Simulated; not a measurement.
# Na2Fe2F6, PBE: a self-consistent calculation at fixed positions

Program: an electronic-structure code (development build), plane waves with its own PAW datasets. The cell is disordered. It was generated, and needn't be a real material.

## Input

Lengths are in Å, energies in eV and positions fractional. Keys for the starting density, mixing and convergence are left out.

```yaml
crystal:
  lattice:
    - [5.440462, 0.092566, -0.666766]
    - [1.442469, 4.706952, -0.121201]
    - [-0.252969, 0.239263, 5.306009]
  atoms:
    - { symbol: Na, position: [0.540886, 0.167943, 0.375209] }
    - { symbol: Na, position: [0.923169, 0.542854, 0.546879] }
    - { symbol: Fe, position: [0.235108, 0.767141, 0.248283] }
    - { symbol: Fe, position: [0.965678, 0.296652, 0.051797] }
    - { symbol: F, position: [0.810815, 0.820491, 0.116671] }
    - { symbol: F, position: [0.581703, 0.624452, 0.057066] }
    - { symbol: F, position: [0.885912, 0.996873, 0.757832] }
    - { symbol: F, position: [0.631483, 0.856896, 0.811049] }
    - { symbol: F, position: [0.426048, 0.651179, 0.743022] }
    - { symbol: F, position: [0.302488, 0.028059, 0.688281] }
kpoints:
  mp_grid: { grid: [4, 4, 4], shift: [0.5, 0.5, 0.0] }
magnetization:
  spin_polarized: false
scf:
  occupations: { method: fermi_dirac }
  lower_state_search: "off"
hamiltonian:
  pseudopotentials: { kind: paw }
  xc: pbe
basis:
  ecutwfc: 420
```

## Result

- Free energy: -16763.4078 eV per cell, -1676.3408 eV per atom (its zero depends on the PAW datasets)
- Energy extrapolated to zero smearing: -16763.0575 eV per cell
- Valence electrons: 92
- k-points at the start of the run: 32
- Spin: not polarised

Electrons near each atom are the smooth valence density's integral over a sphere (radii in Å: Na 1.40, Fe 1.40, F 0.96). The spheres may overlap, only waves up to 11 Å⁻¹ are summed, and the values aren't ionic charges.

| Atom | Electrons |
|---|---|
| Na 1 | 8.25 |
| Na 2 | 8.25 |
| Fe 3 | 14.97 |
| Fe 4 | 14.98 |
| F 5 | 6.67 |
| F 6 | 6.68 |
| F 7 | 6.61 |
| F 8 | 6.65 |
| F 9 | 6.64 |
| F 10 | 6.62 |

Long-wave Fourier components of the smooth valence density, as its integral over the cell times exp(-iG·r), in electrons:

| h k l | d, Å | Re | Im |
|---|---|---|---|
| 0 0 1 | 5.232 | 11.1 | -3.43 |
| 1 0 0 | 5.129 | 3.86 | 3.60 |
| 0 1 0 | 4.674 | 5.08 | 15.0 |
| 1 1 0 | 4.170 | 1.42 | -13.5 |
| 1 0 -1 | 4.040 | 14.1 | 13.6 |
| 0 1 1 | 3.595 | -1.22 | 7.41 |
| 1 1 -1 | 3.416 | -1.22 | -5.85 |
| 0 1 -1 | 3.386 | -2.19 | -5.03 |
| 1 0 1 | 3.375 | 0.30 | 4.23 |
| 1 1 1 | 3.126 | 10.0 | -22.7 |
| 1 -1 0 | 3.014 | -10.3 | 8.86 |
| 1 -1 -1 | 2.791 | 20.5 | 7.99 |
| 2 1 0 | 2.624 | -10.2 | -22.8 |
| 0 0 2 | 2.616 | -10.0 | -12.4 |

This state isn't known to be the ground state.
